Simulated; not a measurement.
# NbGa, HSE06: a self-consistent calculation at fixed positions

Program: an electronic-structure code (development build), plane waves with its own PAW datasets. The cell is a known structure type with other elements put in, at an estimated volume. It was generated, and needn't be a real material.

## Input

Lengths are in Å, energies in eV and positions fractional. Keys for the starting density, mixing and convergence are left out.

```yaml
crystal:
  lattice:
    - [0.0, 2.466787, 2.466787]
    - [2.466787, 0.0, 2.466787]
    - [2.466787, 2.466787, 0.0]
  atoms:
    - { symbol: Nb, position: [0.0, 0.0, 0.0] }
    - { symbol: Ga, position: [0.5, 0.5, 0.5] }
kpoints:
  mp_grid: { grid: [4, 4, 4], shift: [0, 0, 0] }
magnetization:
  spin_polarized: false
scf:
  occupations: { method: fermi_dirac, width: 0.139 }
hamiltonian:
  pseudopotentials: { kind: paw }
  xc: hse06
basis:
  ecutwfc: 420
```

## Result

The hybrid ran on the mesh above. Its free energy and density were then corrected to a 6×6×6 mesh, by adding the change that a PBE run showed between the two meshes.

- Free energy: -8337.2728 eV per cell, -4168.6364 eV per atom (its zero depends on the PAW datasets)
- Valence electrons: 26
- k-points at the start of the run: 8
- Spin: not polarised

Electrons near each atom are the smooth valence density's integral over a sphere (radii in Å: Nb 1.40, Ga 1.40). The spheres may overlap, only waves up to 11 Å⁻¹ are summed, and the values aren't ionic charges.

| Atom | Electrons |
|---|---|
| Nb 1 | 11.74 |
| Ga 2 | 12.94 |

Long-wave Fourier components of the smooth valence density, as its integral over the cell times exp(-iG·r), in electrons:

| h k l | d, Å | Re | Im |
|---|---|---|---|
| 0 1 0 | 2.848 | -2.50 | 0.00 |
| 1 0 0 | 2.848 | -2.50 | 0.00 |
| 1 1 1 | 2.848 | -2.50 | 0.00 |
| 0 0 1 | 2.848 | -2.50 | 0.00 |
| 0 1 1 | 2.467 | 13.3 | 0.00 |
| 1 0 1 | 2.467 | 13.3 | 0.00 |
| 1 1 0 | 2.467 | 13.3 | 0.00 |
| 1 2 1 | 1.744 | 8.91 | 0.00 |
| 2 1 1 | 1.744 | 8.91 | 0.00 |
| 0 1 -1 | 1.744 | 8.91 | 0.00 |
| 1 0 -1 | 1.744 | 8.91 | 0.00 |
| 1 1 2 | 1.744 | 8.91 | 0.00 |
| 1 -1 0 | 1.744 | 8.91 | 0.00 |
| 0 1 2 | 1.488 | -3.50 | 0.00 |

This state isn't known to be the ground state.
